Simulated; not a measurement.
# O2HgCs2, PBE: a self-consistent calculation at fixed positions

Program: an electronic-structure code (development build), plane waves with its own PAW datasets. The cell is strained, with displaced atoms. It was generated, and needn't be a real material.

## Input

Lengths are in Å, energies in eV and positions fractional. Keys for the starting density, mixing and convergence are left out.

```yaml
crystal:
  lattice:
    - [-0.018548, 4.420176, -0.020346]
    - [4.441491, -0.018548, -0.04868]
    - [2.292661, 2.234747, -7.322748]
  atoms:
    - { symbol: O, position: [0.100453, 0.128707, 0.759805] }
    - { symbol: O, position: [0.889, 0.925518, 0.252052] }
    - { symbol: Hg, position: [0.029366, 0.004546, 0.030609] }
    - { symbol: Cs, position: [0.343701, 0.330015, 0.292088] }
    - { symbol: Cs, position: [0.634206, 0.60728, 0.68786] }
kpoints:
  mp_grid: { grid: [4, 4, 3], shift: [0.0, 0.0, 0.0] }
magnetization:
  spin_polarized: false
scf:
  occupations: { method: fermi_dirac, width: 0.0304 }
  lower_state_search: "off"
hamiltonian:
  pseudopotentials: { kind: paw }
  xc: pbe
basis:
  ecutwfc: 420
```

## Result

- Free energy: -26287.4481 eV per cell, -5257.4896 eV per atom (its zero depends on the PAW datasets)
- Energy extrapolated to zero smearing: -26287.4481 eV per cell
- Valence electrons: 50
- k-points at the start of the run: 26
- Spin: not polarised

Electrons near each atom are the smooth valence density's integral over a sphere (radii in Å: O 0.95, Hg 1.40, Cs 1.40). The spheres may overlap, only waves up to 11 Å⁻¹ are summed, and the values aren't ionic charges.

| Atom | Electrons |
|---|---|
| O 1 | 5.56 |
| O 2 | 6.00 |
| Hg 3 | 19.73 |
| Cs 4 | 6.71 |
| Cs 5 | 6.70 |

Long-wave Fourier components of the smooth valence density, as the integral over the cell of the density times exp(-iG·r), in electrons:

| h k l | d, Å | Re | Im |
|---|---|---|---|
| 0 0 1 | 7.287 | 13.5 | -3.63 |
| 0 1 1 | 4.274 | 16.6 | -6.07 |
| 1 0 1 | 4.241 | 15.8 | -6.45 |
| 0 1 0 | 4.222 | 17.7 | -3.15 |
| 1 0 0 | 4.219 | 17.6 | -3.01 |
| 0 0 2 | 3.643 | -3.68 | -5.39 |
| 0 1 2 | 3.314 | 11.7 | -1.30 |
| 1 0 2 | 3.285 | 10.6 | -5.53 |
| 1 0 -1 | 3.254 | 14.1 | -0.34 |
| 0 1 -1 | 3.242 | 13.9 | 3.68 |
| 1 -1 0 | 3.146 | 28.4 | -0.97 |
| 1 1 1 | 3.119 | 26.7 | -4.58 |
| 1 -1 -1 | 2.898 | 9.95 | 0.84 |
| 1 1 2 | 2.891 | 5.75 | -7.30 |

This state isn't known to be the ground state.
